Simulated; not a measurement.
# Sc6Ru6, PBE: a self-consistent calculation at fixed positions

Program: an electronic-structure code (development build), plane waves with its own PAW datasets. The cell is a slab in vacuum. It was generated, and needn't be a real material.

## Input

Lengths are in Å, energies in eV and positions fractional. Keys for the starting density, mixing and convergence are left out.

```yaml
crystal:
  lattice:
    - [3.307665, 0.0, 0.0]
    - [0.004116, 3.296267, 0.0]
    - [0.0, 0.0, 35.17818243]
  atoms:
    - { symbol: Sc, position: [0.519253, 0.511129, 0.24162704] }
    - { symbol: Sc, position: [0.507711, 0.49412, 0.33381292] }
    - { symbol: Sc, position: [0.485343, 0.460795, 0.43637311] }
    - { symbol: Sc, position: [0.454317, 0.493183, 0.52780069] }
    - { symbol: Sc, position: [0.477368, 0.449773, 0.61989888] }
    - { symbol: Sc, position: [0.368757, 0.476567, 0.71275132] }
    - { symbol: Ru, position: [0.985745, 0.008206, 0.28193162] }
    - { symbol: Ru, position: [0.961459, 0.962308, 0.38109731] }
    - { symbol: Ru, position: [0.973235, 0.008473, 0.4772038] }
    - { symbol: Ru, position: [0.952403, 0.910674, 0.57279636] }
    - { symbol: Ru, position: [0.953019, 0.942671, 0.66668071] }
    - { symbol: Ru, position: [0.967392, 0.998084, 0.75837296] }
kpoints:
  mp_grid: { grid: [5, 6, 1], shift: [0.5, 0.0, 0.0] }
magnetization:
  spin_polarized: false
scf:
  occupations: { method: fermi_dirac, width: 0.0169 }
  lower_state_search: "off"
hamiltonian:
  pseudopotentials: { kind: paw }
  xc: pbe
efield:
  axis: 3
  dipole_correction: true
basis:
  ecutwfc: 420
```

## Result

- Free energy: -48089.0572 eV per cell, -4007.4214 eV per atom (its zero depends on the PAW datasets)
- Energy extrapolated to zero smearing: -48089.0489 eV per cell
- Valence electrons: 162
- k-points at the start of the run: 16
- Spin: not polarised

Electrons near each atom are the smooth valence density's integral over a sphere (radii in Å: Sc 1.40, Ru 1.40). The spheres may overlap, only waves up to 11 Å⁻¹ are summed, and the values aren't ionic charges.

| Atom | Electrons |
|---|---|
| Sc 1 | 9.62 |
| Sc 2 | 9.61 |
| Sc 3 | 9.69 |
| Sc 4 | 9.70 |
| Sc 5 | 9.69 |
| Sc 6 | 9.78 |
| Ru 7 | 15.07 |
| Ru 8 | 14.94 |
| Ru 9 | 15.10 |
| Ru 10 | 15.09 |
| Ru 11 | 15.07 |
| Ru 12 | 14.81 |

Long-wave Fourier components of the smooth valence density, as its integral over the cell times exp(-iG·r), in electrons:

| h k l | d, Å | Re | Im |
|---|---|---|---|
| 0 0 1 | 35.178 | -88.4 | 3.42 |
| 0 0 2 | 17.589 | -19.5 | -1.47 |
| 0 0 3 | 11.726 | 23.8 | -0.09 |
| 0 0 4 | 8.794 | 19.7 | -1.16 |
| 0 0 5 | 7.036 | -10.7 | -1.03 |
| 0 0 6 | 5.863 | -16.4 | 4.08 |
| 0 0 7 | 5.026 | 3.05 | 0.09 |
| 0 0 8 | 4.397 | 13.5 | -2.67 |
| 0 0 9 | 3.909 | 2.89 | -9.30 |
| 0 0 10 | 3.518 | -15.3 | 23.0 |
| 1 0 0 | 3.308 | 23.1 | 6.10 |
| 0 1 0 | 3.296 | 20.1 | 5.93 |
| 1 0 1 | 3.293 | -7.95 | 5.74 |
| 1 0 -1 | 3.293 | -15.1 | -13.3 |

This state isn't known to be the ground state.
